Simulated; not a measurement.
# Al8Th4, r2SCAN: a self-consistent calculation at fixed positions

Program: an electronic-structure code (development build), plane waves with its own PAW datasets. The cell is strained, with displaced atoms. It was generated, and needn't be a real material.

## Input

Lengths are in Å, energies in eV and positions fractional. Keys for the starting density, mixing and convergence are left out.

```yaml
crystal:
  lattice:
    - [6.593987, 3.817053, -0.033132]
    - [-2.086357, 3.62369, -0.02445]
    - [-0.008235, -0.058311, 8.334829]
  atoms:
    - { symbol: Al, position: [0.163225, 0.467657, 0.23855] }
    - { symbol: Al, position: [0.120678, 0.499954, 0.771317] }
    - { symbol: Al, position: [0.678887, 0.99851, 0.252193] }
    - { symbol: Al, position: [0.678072, 0.947991, 0.740443] }
    - { symbol: Al, position: [0.335246, 0.971692, 0.241932] }
    - { symbol: Al, position: [0.351171, 0.975463, 0.752829] }
    - { symbol: Al, position: [0.816281, 0.508508, 0.258782] }
    - { symbol: Al, position: [0.84822, 0.477255, 0.731781] }
    - { symbol: Th, position: [0.001134, 0.005998, 0.016463] }
    - { symbol: Th, position: [0.005148, 0.990058, 0.513899] }
    - { symbol: Th, position: [0.532621, 0.512962, 0.009835] }
    - { symbol: Th, position: [0.505059, 0.420892, 0.499453] }
kpoints:
  mp_grid: { grid: [3, 4, 2], shift: [0.0, 0.5, 0.0] }
magnetization:
  spin_polarized: false
scf:
  occupations: { method: fermi_dirac }
  lower_state_search: "off"
hamiltonian:
  pseudopotentials: { kind: paw }
  xc: r2scan
basis:
  ecutwfc: 500
```

## Result

- Free energy: -57304.3649 eV per cell, -4775.3637 eV per atom (its zero depends on the PAW datasets)
- Energy extrapolated to zero smearing: -57304.2973 eV per cell
- Valence electrons: 72
- k-points at the start of the run: 12
- Spin: not polarised

Electrons near each atom are the smooth valence density's integral over a sphere (radii in Å: Al 1.40, Th 1.40). The spheres may overlap, only waves up to 11 Å⁻¹ are summed, and the values aren't ionic charges.

| Atom | Electrons |
|---|---|
| Al 1 | 2.34 |
| Al 2 | 2.45 |
| Al 3 | 2.52 |
| Al 4 | 2.40 |
| Al 5 | 2.33 |
| Al 6 | 2.18 |
| Al 7 | 2.49 |
| Al 8 | 2.63 |
| Th 9 | 8.54 |
| Th 10 | 8.52 |
| Th 11 | 8.51 |
| Th 12 | 8.50 |

Long-wave Fourier components of the smooth valence density, as the integral over the cell of the density times exp(-iG·r), in electrons:

| h k l | d, Å | Re | Im |
|---|---|---|---|
| 0 0 1 | 8.334 | 0.05 | -0.86 |
| 1 0 0 | 7.619 | 0.85 | 2.74 |
| 1 0 -1 | 5.648 | 0.38 | -0.18 |
| 1 0 1 | 5.599 | 0.17 | 1.84 |
| 0 1 0 | 4.181 | 0.72 | -1.86 |
| 0 0 2 | 4.167 | 14.7 | -3.51 |
| 2 0 0 | 3.809 | 18.2 | -3.04 |
| 0 1 -1 | 3.754 | -0.31 | 2.35 |
| 0 1 1 | 3.720 | -1.07 | 2.71 |
| 1 0 -2 | 3.669 | -0.54 | 2.03 |
| 1 1 0 | 3.669 | 16.1 | 0.18 |
| 1 -1 0 | 3.662 | 16.3 | -3.27 |
| 1 0 2 | 3.643 | 0.02 | -0.68 |
| 2 0 -1 | 3.476 | -0.05 | -2.36 |

This state isn't known to be the ground state.
